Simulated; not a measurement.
# Pd4In4Eu4, PBE: a self-consistent calculation at fixed positions

Program: an electronic-structure code (development build), plane waves with its own PAW datasets. The cell is strained, with displaced atoms. It was generated, and needn't be a real material.

## Input

Lengths are in Å, energies in eV and positions fractional. Keys for the starting density, mixing and convergence are left out.

```yaml
crystal:
  lattice:
    - [7.499719, -0.117656, 0.024518]
    - [-0.070273, 4.579868, -0.009088]
    - [0.027979, -0.017363, 8.776686]
  atoms:
    - { symbol: Pd, position: [0.140139, 0.252698, 0.066091] }
    - { symbol: Pd, position: [0.38427, 0.737017, 0.563421] }
    - { symbol: Pd, position: [0.626987, 0.228579, 0.431335] }
    - { symbol: Pd, position: [0.871924, 0.753111, 0.940005] }
    - { symbol: In, position: [0.283852, 0.255349, 0.366109] }
    - { symbol: In, position: [0.213168, 0.733029, 0.884178] }
    - { symbol: In, position: [0.777048, 0.242062, 0.153546] }
    - { symbol: In, position: [0.732935, 0.779788, 0.623742] }
    - { symbol: Eu, position: [0.0395, 0.236418, 0.666946] }
    - { symbol: Eu, position: [0.451157, 0.781274, 0.170753] }
    - { symbol: Eu, position: [0.545314, 0.243912, 0.819661] }
    - { symbol: Eu, position: [0.961271, 0.748426, 0.321565] }
kpoints:
  mp_grid: { grid: [3, 4, 2], shift: [0.5, 0.0, 0.5] }
magnetization:
  spin_polarized: false
scf:
  occupations: { method: fermi_dirac }
  lower_state_search: "off"
hamiltonian:
  pseudopotentials: { kind: paw }
  xc: pbe
basis:
  ecutwfc: 420
```

## Result

- Free energy: -85328.1831 eV per cell, -7110.6819 eV per atom (its zero depends on the PAW datasets)
- Energy extrapolated to zero smearing: -85326.3900 eV per cell
- Valence electrons: 192
- k-points at the start of the run: 12
- Spin: not polarised

Electrons near each atom are the smooth valence density's integral over a sphere (radii in Å: Pd 1.40, In 1.40, Eu 1.40). The spheres may overlap, only waves up to 11 Å⁻¹ are summed, and the values aren't ionic charges.

| Atom | Electrons |
|---|---|
| Pd 1 | 17.17 |
| Pd 2 | 17.13 |
| Pd 3 | 17.22 |
| Pd 4 | 17.14 |
| In 5 | 11.60 |
| In 6 | 11.59 |
| In 7 | 11.58 |
| In 8 | 11.60 |
| Eu 9 | 14.70 |
| Eu 10 | 14.73 |
| Eu 11 | 14.68 |
| Eu 12 | 14.73 |

Long-wave Fourier components of the smooth valence density, as its integral over the cell times exp(-iG·r), in electrons:

| h k l | d, Å | Re | Im |
|---|---|---|---|
| 0 0 1 | 8.777 | -1.01 | -3.65 |
| 1 0 0 | 7.497 | -0.57 | -0.03 |
| 1 0 1 | 5.718 | 19.8 | -3.57 |
| 1 0 -1 | 5.683 | 22.2 | -3.84 |
| 0 1 0 | 4.578 | 5.77 | -0.27 |
| 0 0 2 | 4.388 | 8.01 | -1.56 |
| 0 1 -1 | 4.066 | 6.16 | 3.82 |
| 0 1 1 | 4.053 | -8.75 | 1.25 |
| 1 -1 0 | 3.962 | -1.84 | 3.18 |
| 1 1 0 | 3.854 | -3.03 | 6.91 |
| 1 0 2 | 3.798 | -3.70 | -3.79 |
| 1 0 -2 | 3.777 | 3.39 | -3.08 |
| 2 0 0 | 3.748 | 3.70 | 1.33 |
| 1 -1 1 | 3.620 | 3.28 | 0.01 |

This state isn't known to be the ground state.
